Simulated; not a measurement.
# Tb2Te2, PBE: a self-consistent calculation at fixed positions

Program: an electronic-structure code (development build), plane waves with its own PAW datasets. The cell matches entry 1527629 of the Crystallography Open Database, at 0.974 times its volume per atom.

## Input

Lengths are in Å, energies in eV and positions fractional. Keys for the starting density, mixing and convergence are left out.

```yaml
crystal:
  lattice:
    - [3.04175967, 6.08351934, 3.04175967]
    - [3.04175967, 0.0, 3.04175967]
    - [-3.04175967, 0.0, 3.04175967]
  atoms:
    - { symbol: Tb, position: [0.0, 0.0, 0.0], spin: 6.0 }
    - { symbol: Tb, position: [0.5, 0.0, 0.5], spin: -6.0 }
    - { symbol: Te, position: [0.0, 0.5, 0.5] }
    - { symbol: Te, position: [0.5, 0.5, 0.0] }
kpoints:
  mp_grid: { grid: [3, 5, 4], shift: [0.5, 0.0, 0.5] }
magnetization:
  spin_polarized: true
scf:
  occupations: { method: fermi_dirac, width: 0.0282 }
hamiltonian:
  pseudopotentials: { kind: paw }
  xc: pbe
basis:
  ecutwfc: 420
```

## Result

- Free energy: -33853.0499 eV per cell, -8463.2625 eV per atom (its zero depends on the PAW datasets)
- Energy extrapolated to zero smearing: -33853.0363 eV per cell
- Valence electrons: 70
- k-points at the start of the run: 16
- Spin: collinear
- Total spin moment of the cell: about 0.0 μB

Electrons near each atom are the smooth valence density's integral over a sphere (radii in Å: Tb 1.40, Te 1.40). The spheres may overlap, only waves up to 11 Å⁻¹ are summed, and the values aren't ionic charges. The spin moments are the program's own, from other spheres that don't overlap.

| Atom | Electrons | Spin moment, μB |
|---|---|---|
| Tb 1 | 16.84 | 5.62 |
| Tb 2 | 16.84 | -5.63 |
| Te 3 | 14.34 | -0.01 |
| Te 4 | 14.34 | 0.01 |

Long-wave Fourier components of the smooth valence density, as its integral over the cell times exp(-iG·r), in electrons:

| h k l | d, Å | Re | Im |
|---|---|---|---|
| 1 0 -1 | 3.512 | 4.43 | 0.00 |
| 2 1 0 | 3.512 | 4.43 | 0.00 |
| 0 1 0 | 3.512 | 4.44 | 0.00 |
| 1 0 1 | 3.512 | 4.43 | 0.00 |
| 1 1 1 | 3.042 | 42.4 | 0.00 |
| 1 1 -1 | 3.042 | 42.4 | 0.00 |
| 2 0 0 | 3.042 | 42.4 | 0.00 |
| 0 0 2 | 2.151 | 30.0 | 0.00 |
| 1 -1 -1 | 2.151 | 30.0 | 0.00 |
| 2 2 0 | 2.151 | 30.0 | 0.00 |
| 3 1 1 | 2.151 | 30.0 | 0.00 |
| 3 1 -1 | 2.151 | 30.0 | 0.00 |
| 1 -1 1 | 2.151 | 30.0 | 0.00 |
| 0 1 2 | 1.834 | 3.13 | 0.00 |

This state isn't known to be the ground state. An open f shell has many self-consistent states, and a run often ends in a higher one.
